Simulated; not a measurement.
# CoBr2, PBE: a self-consistent calculation at fixed positions

Program: an electronic-structure code (development build), plane waves with its own PAW datasets. The cell is a known structure type with other elements put in, at an estimated volume. It was generated, and needn't be a real material.

## Input

Lengths are in Å, energies in eV and positions fractional. Keys for the starting density, mixing and convergence are left out.

```yaml
crystal:
  lattice:
    - [1.798982, 3.115928, 0.0]
    - [-1.798982, 3.115928, 0.0]
    - [0.0, 0.0, 6.042037]
  atoms:
    - { symbol: Co, position: [0.0, 0.0, 0.0] }
    - { symbol: Br, position: [0.33333, 0.33334, 0.25] }
    - { symbol: Br, position: [0.66667, 0.66666, 0.75] }
kpoints:
  mp_grid: { grid: [6, 6, 3], shift: [0.0, 0.0, 0.0] }
magnetization:
  spin_polarized: false
scf:
  occupations: { method: fermi_dirac, width: 0.0489 }
  lower_state_search: "off"
hamiltonian:
  pseudopotentials: { kind: paw }
  xc: pbe
basis:
  ecutwfc: 420
```

## Result

- Free energy: -10692.7526 eV per cell, -3564.2509 eV per atom (its zero depends on the PAW datasets)
- Energy extrapolated to zero smearing: -10692.7302 eV per cell
- Valence electrons: 31
- k-points at the start of the run: 17
- Spin: not polarised

Electrons near each atom are the smooth valence density's integral over a sphere (radii in Å: Co 1.39, Br 1.40). The spheres may overlap, only waves up to 11 Å⁻¹ are summed, and the values aren't ionic charges.

| Atom | Electrons |
|---|---|
| Co 1 | 16.33 |
| Br 2 | 6.08 |
| Br 3 | 6.08 |

Long-wave Fourier components of the smooth valence density, as its integral over the cell times exp(-iG·r), in electrons:

| h k l | d, Å | Re | Im |
|---|---|---|---|
| 0 0 1 | 6.042 | 15.6 | 0.00 |
| 0 1 0 | 3.116 | 9.77 | 0.00 |
| 1 0 0 | 3.116 | 9.77 | 0.00 |
| 1 1 0 | 3.116 | 9.77 | 0.00 |
| 0 0 2 | 3.021 | 6.90 | 0.00 |
| 0 1 1 | 2.769 | 7.87 | 0.00 |
| 0 1 -1 | 2.769 | 16.2 | 0.00 |
| 1 0 1 | 2.769 | 7.87 | 0.00 |
| 1 0 -1 | 2.769 | 16.2 | 0.00 |
| 1 1 1 | 2.769 | 16.2 | 0.00 |
| 1 1 -1 | 2.769 | 7.87 | 0.00 |
| 0 1 2 | 2.169 | 11.4 | 0.00 |
| 0 1 -2 | 2.169 | 11.4 | 0.00 |
| 1 0 2 | 2.169 | 11.4 | 0.00 |

This state isn't known to be the ground state.
